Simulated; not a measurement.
# Cr4O4Br4, PBE +U: a self-consistent calculation at fixed positions

Program: an electronic-structure code (development build), plane waves with its own PAW datasets. The cell is a known structure type with other elements put in, at an estimated volume. It was generated, and needn't be a real material.

## Input

Lengths are in Å, energies in eV and positions fractional. Keys for the starting density, mixing and convergence are left out.

```yaml
crystal:
  lattice:
    - [3.79984489, 3.40224508, 0.0]
    - [3.79984489, -3.40224508, 0.0]
    - [0.0, 0.0, 8.48044847]
  atoms:
    - { symbol: Cr, position: [0.25, 0.0, 0.104] }
    - { symbol: Cr, position: [0.75, 0.5, 0.104] }
    - { symbol: Cr, position: [0.25, 0.5, 0.896] }
    - { symbol: Cr, position: [0.75, 0.0, 0.896] }
    - { symbol: O, position: [0.0, 0.25, 0.963] }
    - { symbol: O, position: [0.5, 0.75, 0.963] }
    - { symbol: O, position: [0.0, 0.75, 0.037] }
    - { symbol: O, position: [0.5, 0.25, 0.037] }
    - { symbol: Br, position: [0.0, 0.25, 0.328] }
    - { symbol: Br, position: [0.5, 0.75, 0.328] }
    - { symbol: Br, position: [0.0, 0.75, 0.672] }
    - { symbol: Br, position: [0.5, 0.25, 0.672] }
kpoints:
  mp_grid: { grid: [4, 4, 2], shift: [0.5, 0.5, 0.5] }
magnetization:
  spin_polarized: true
scf:
  occupations: { method: fermi_dirac }
hamiltonian:
  pseudopotentials: { kind: paw }
  xc: pbe
  hubbard:
    projectors: all-electron-ortho-atomic
    sites: [{ species: Cr, l: d, u_eff: 1.29 }]
basis:
  ecutwfc: 420
```

## Result

- Free energy: -26916.9987 eV per cell, -2243.0832 eV per atom (its zero depends on the PAW datasets)
- Energy extrapolated to zero smearing: -26916.9944 eV per cell
- Valence electrons: 108
- k-points at the start of the run: 6
- Spin: collinear
- Total spin moment of the cell: about 12.0 μB

Electrons near each atom are the smooth valence density's integral over a sphere (radii in Å: Cr 1.40, O 0.95, Br 1.40). The spheres may overlap, only waves up to 11 Å⁻¹ are summed, and the values aren't ionic charges. The spin moments are the program's own, from other spheres that don't overlap.

| Atom | Electrons | Spin moment, μB |
|---|---|---|
| Cr 1 | 13.55 | 2.48 |
| Cr 2 | 13.55 | 2.48 |
| Cr 3 | 13.55 | 2.48 |
| Cr 4 | 13.55 | 2.48 |
| O 5 | 5.73 | -0.04 |
| O 6 | 5.73 | -0.04 |
| O 7 | 5.73 | -0.04 |
| O 8 | 5.73 | -0.04 |
| Br 9 | 6.09 | -0.04 |
| Br 10 | 6.09 | -0.04 |
| Br 11 | 6.09 | -0.04 |
| Br 12 | 6.09 | -0.04 |

Long-wave Fourier components of the smooth valence density, as its integral over the cell times exp(-iG·r), in electrons:

| h k l | d, Å | Re | Im |
|---|---|---|---|
| 0 0 1 | 8.480 | 52.2 | 0.00 |
| 0 0 2 | 4.240 | 19.9 | 0.00 |
| 1 1 1 | 3.468 | -32.6 | 0.00 |
| 1 1 -1 | 3.468 | 32.6 | 0.00 |
| 1 -1 1 | 3.158 | -16.4 | 0.00 |
| 1 -1 -1 | 3.158 | 16.4 | 0.00 |
| 1 1 2 | 2.830 | -18.6 | 0.00 |
| 1 1 -2 | 2.830 | 18.6 | 0.00 |
| 0 0 3 | 2.827 | 9.80 | 0.00 |
| 1 -1 2 | 2.654 | -47.6 | 0.00 |
| 1 -1 -2 | 2.654 | 47.6 | 0.00 |
| 0 2 0 | 2.535 | 9.47 | 0.00 |
| 2 0 0 | 2.535 | -9.47 | 0.00 |
| 0 2 1 | 2.429 | 13.7 | 0.00 |

This state isn't known to be the ground state.
